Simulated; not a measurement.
# Na2Au2O4, PBE: a self-consistent calculation at fixed positions

Program: an electronic-structure code (development build), plane waves with its own PAW datasets. The cell is strained, with displaced atoms. It was generated, and needn't be a real material.

## Input

Lengths are in Å, energies in eV and positions fractional. Keys for the starting density, mixing and convergence are left out.

```yaml
crystal:
  lattice:
    - [4.089472, 0.031565, -0.061603]
    - [1.99866, -5.656002, -0.144377]
    - [0.0899, -0.113545, -5.740463]
  atoms:
    - { symbol: Na, position: [0.310807, 0.387795, 0.731026] }
    - { symbol: Na, position: [0.694327, 0.620565, 0.264539] }
    - { symbol: Au, position: [0.990032, 0.029244, 0.744151] }
    - { symbol: Au, position: [0.017788, 0.981652, 0.242512] }
    - { symbol: O, position: [0.107762, 0.766824, 0.005164] }
    - { symbol: O, position: [0.880402, 0.232656, 0.493707] }
    - { symbol: O, position: [0.896696, 0.223609, 0.003259] }
    - { symbol: O, position: [0.124076, 0.75549, 0.506296] }
kpoints:
  mp_grid: { grid: [5, 3, 3], shift: [0.0, 0.0, 0.5] }
magnetization:
  spin_polarized: false
scf:
  occupations: { method: fermi_dirac }
  lower_state_search: "off"
hamiltonian:
  pseudopotentials: { kind: paw }
  xc: pbe
basis:
  ecutwfc: 420
```

## Result

- Free energy: -31535.7145 eV per cell, -3941.9643 eV per atom (its zero depends on the PAW datasets)
- Energy extrapolated to zero smearing: -31535.7143 eV per cell
- Valence electrons: 80
- k-points at the start of the run: 23
- Spin: not polarised

Electrons near each atom are the smooth valence density's integral over a sphere (radii in Å: Na 1.40, Au 1.40, O 0.95). The spheres may overlap, only waves up to 11 Å⁻¹ are summed, and the values aren't ionic charges.

| Atom | Electrons |
|---|---|
| Na 1 | 8.25 |
| Na 2 | 8.25 |
| Au 3 | 18.62 |
| Au 4 | 18.65 |
| O 5 | 5.70 |
| O 6 | 5.76 |
| O 7 | 5.76 |
| O 8 | 5.65 |

Long-wave Fourier components of the smooth valence density, as its integral over the cell times exp(-iG·r), in electrons:

| h k l | d, Å | Re | Im |
|---|---|---|---|
| 0 0 1 | 5.735 | -1.53 | -0.32 |
| 0 1 0 | 5.668 | 22.5 | -0.65 |
| 0 1 1 | 4.115 | 15.7 | -0.13 |
| 0 1 -1 | 3.953 | -11.6 | 0.71 |
| 1 0 0 | 3.866 | 37.5 | -0.82 |
| 1 1 0 | 3.825 | 36.8 | -1.09 |
| 1 1 1 | 3.247 | -11.0 | 0.09 |
| 1 0 1 | 3.229 | 12.1 | -0.27 |
| 1 0 -1 | 3.182 | -9.51 | 0.40 |
| 1 1 -1 | 3.121 | 11.6 | -0.47 |
| 0 0 2 | 2.868 | -17.6 | -2.69 |
| 0 2 0 | 2.834 | 5.55 | -2.66 |
| 1 -1 0 | 2.798 | 22.8 | 0.79 |
| 1 2 0 | 2.752 | 21.9 | -3.26 |

This state isn't known to be the ground state.
